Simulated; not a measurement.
# Os4S8, LDA: a self-consistent calculation at fixed positions

Program: an electronic-structure code (development build), plane waves with its own PAW datasets. The cell matches entry 9008419 of the Crystallography Open Database, at 1.019 times its volume per atom.

## Input

Lengths are in Å, energies in eV and positions fractional. Keys for the starting density, mixing and convergence are left out.

```yaml
crystal:
  lattice:
    - [5.65447563, 0.0, 0.0]
    - [0.0, 5.65447563, 0.0]
    - [0.0, 0.0, 5.65447563]
  atoms:
    - { symbol: Os, position: [0.0, 0.0, 0.0] }
    - { symbol: Os, position: [0.5, 0.0, 0.5] }
    - { symbol: Os, position: [0.5, 0.5, 0.0] }
    - { symbol: Os, position: [0.0, 0.5, 0.5] }
    - { symbol: S, position: [0.38616, 0.38616, 0.38616] }
    - { symbol: S, position: [0.11384, 0.61384, 0.88616] }
    - { symbol: S, position: [0.88616, 0.11384, 0.61384] }
    - { symbol: S, position: [0.61384, 0.88616, 0.11384] }
    - { symbol: S, position: [0.61384, 0.61384, 0.61384] }
    - { symbol: S, position: [0.88616, 0.38616, 0.11384] }
    - { symbol: S, position: [0.11384, 0.88616, 0.38616] }
    - { symbol: S, position: [0.38616, 0.11384, 0.88616] }
kpoints:
  mp_grid: { grid: [3, 3, 3], shift: [0.5, 0.5, 0.5] }
magnetization:
  spin_polarized: false
scf:
  occupations: { method: fermi_dirac }
  lower_state_search: "off"
hamiltonian:
  pseudopotentials: { kind: paw }
  xc: lda
basis:
  ecutwfc: 420
```

## Result

- Free energy: -51436.6946 eV per cell, -4286.3912 eV per atom (its zero depends on the PAW datasets)
- Energy extrapolated to zero smearing: -51436.6927 eV per cell
- Valence electrons: 112
- k-points at the start of the run: 4
- Spin: not polarised

Electrons near each atom are the smooth valence density's integral over a sphere (radii in Å: Os 1.40, S 1.32). The spheres may overlap, only waves up to 11 Å⁻¹ are summed, and the values aren't ionic charges.

| Atom | Electrons |
|---|---|
| Os 1 | 15.24 |
| Os 2 | 15.24 |
| Os 3 | 15.24 |
| Os 4 | 15.24 |
| S 5 | 5.66 |
| S 6 | 5.66 |
| S 7 | 5.66 |
| S 8 | 5.66 |
| S 9 | 5.66 |
| S 10 | 5.66 |
| S 11 | 5.66 |
| S 12 | 5.66 |

Long-wave Fourier components of the smooth valence density, as its integral over the cell times exp(-iG·r), in electrons:

| h k l | d, Å | Re | Im |
|---|---|---|---|
| 1 1 1 | 3.265 | 29.5 | 0.00 |
| 1 1 -1 | 3.265 | 29.5 | 0.00 |
| 1 -1 1 | 3.265 | 29.5 | 0.00 |
| 1 -1 -1 | 3.265 | 29.5 | 0.00 |
| 0 0 2 | 2.827 | 36.7 | 0.00 |
| 0 2 0 | 2.827 | 36.7 | 0.00 |
| 2 0 0 | 2.827 | 36.7 | 0.00 |
| 0 2 1 | 2.529 | 9.18 | 0.00 |
| 0 2 -1 | 2.529 | -9.18 | 0.00 |
| 1 0 2 | 2.529 | 9.18 | 0.00 |
| 1 0 -2 | 2.529 | -9.18 | 0.00 |
| 2 1 0 | 2.529 | 9.18 | 0.00 |
| 2 -1 0 | 2.529 | -9.18 | 0.00 |
| 1 1 2 | 2.308 | -5.54 | 0.00 |

This state isn't known to be the ground state.
